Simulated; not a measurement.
# Sb3ZnSc2, a composed functional: a self-consistent calculation at fixed positions

Program: an electronic-structure code (development build), plane waves with its own PAW datasets. The cell is a crystal's, with a point defect. It was generated, and needn't be a real material.

## Input

Lengths are in Å, energies in eV and positions fractional. Keys for the starting density, mixing and convergence are left out.

```yaml
crystal:
  lattice:
    - [3.947812, 0.004973, -0.008791]
    - [0.004973, 3.912019, 0.010571]
    - [-0.019268, 0.023167, 8.603778]
  atoms:
    - { symbol: Sb, position: [0.499617, 0.495487, 0.988286] }
    - { symbol: Zn, position: [0.996183, 0.021731, 0.98832] }
    - { symbol: Sb, position: [0.00044, 0.459869, 0.723009] }
    - { symbol: Sc, position: [0.436336, 0.995279, 0.250448] }
    - { symbol: Sb, position: [0.023629, 0.50083, 0.369329] }
    - { symbol: Sc, position: [0.508984, 0.02642, 0.630147] }
kpoints:
  mp_grid: { grid: [5, 5, 2], shift: [0.5, 0.0, 0.5] }
magnetization:
  spin_polarized: false
scf:
  occupations: { method: fermi_dirac }
  lower_state_search: "off"
hamiltonian:
  pseudopotentials: { kind: paw }
  xc: { exchange: { slater: 0.41, rpw86: 0.59 }, correlation: pbe }
basis:
  ecutwfc: 420
```

## Result

- Free energy: -26821.3431 eV per cell, -4470.2238 eV per atom (its zero depends on the PAW datasets)
- Energy extrapolated to zero smearing: -26821.2718 eV per cell
- Valence electrons: 79
- k-points at the start of the run: 25
- Spin: not polarised

Electrons near each atom are the smooth valence density's integral over a sphere (radii in Å: Sb 1.40, Zn 1.40, Sc 1.40). The spheres may overlap, only waves up to 11 Å⁻¹ are summed, and the values aren't ionic charges.

| Atom | Electrons |
|---|---|
| Sb 1 | 13.22 |
| Zn 2 | 11.35 |
| Sb 3 | 13.35 |
| Sc 4 | 9.65 |
| Sb 5 | 13.22 |
| Sc 6 | 9.57 |

Long-wave Fourier components of the smooth valence density, as its integral over the cell times exp(-iG·r), in electrons:

| h k l | d, Å | Re | Im |
|---|---|---|---|
| 0 0 1 | 8.604 | 6.44 | 2.58 |
| 0 0 2 | 4.302 | 0.83 | 2.53 |
| 1 0 0 | 3.948 | 5.50 | -4.05 |
| 0 1 0 | 3.912 | -7.20 | -5.29 |
| 1 0 -1 | 3.594 | -0.32 | -2.98 |
| 1 0 1 | 3.582 | -8.83 | 4.93 |
| 0 1 1 | 3.568 | 6.48 | -4.68 |
| 0 1 -1 | 3.554 | -0.99 | 4.04 |
| 1 0 -2 | 2.915 | -4.74 | -9.02 |
| 1 0 2 | 2.902 | -1.49 | 14.3 |
| 0 1 2 | 2.902 | -0.02 | -11.3 |
| 0 1 -2 | 2.886 | 3.22 | 12.4 |
| 0 0 3 | 2.868 | 32.1 | 0.62 |
| 1 1 0 | 2.782 | -11.0 | -2.60 |

This state isn't known to be the ground state.
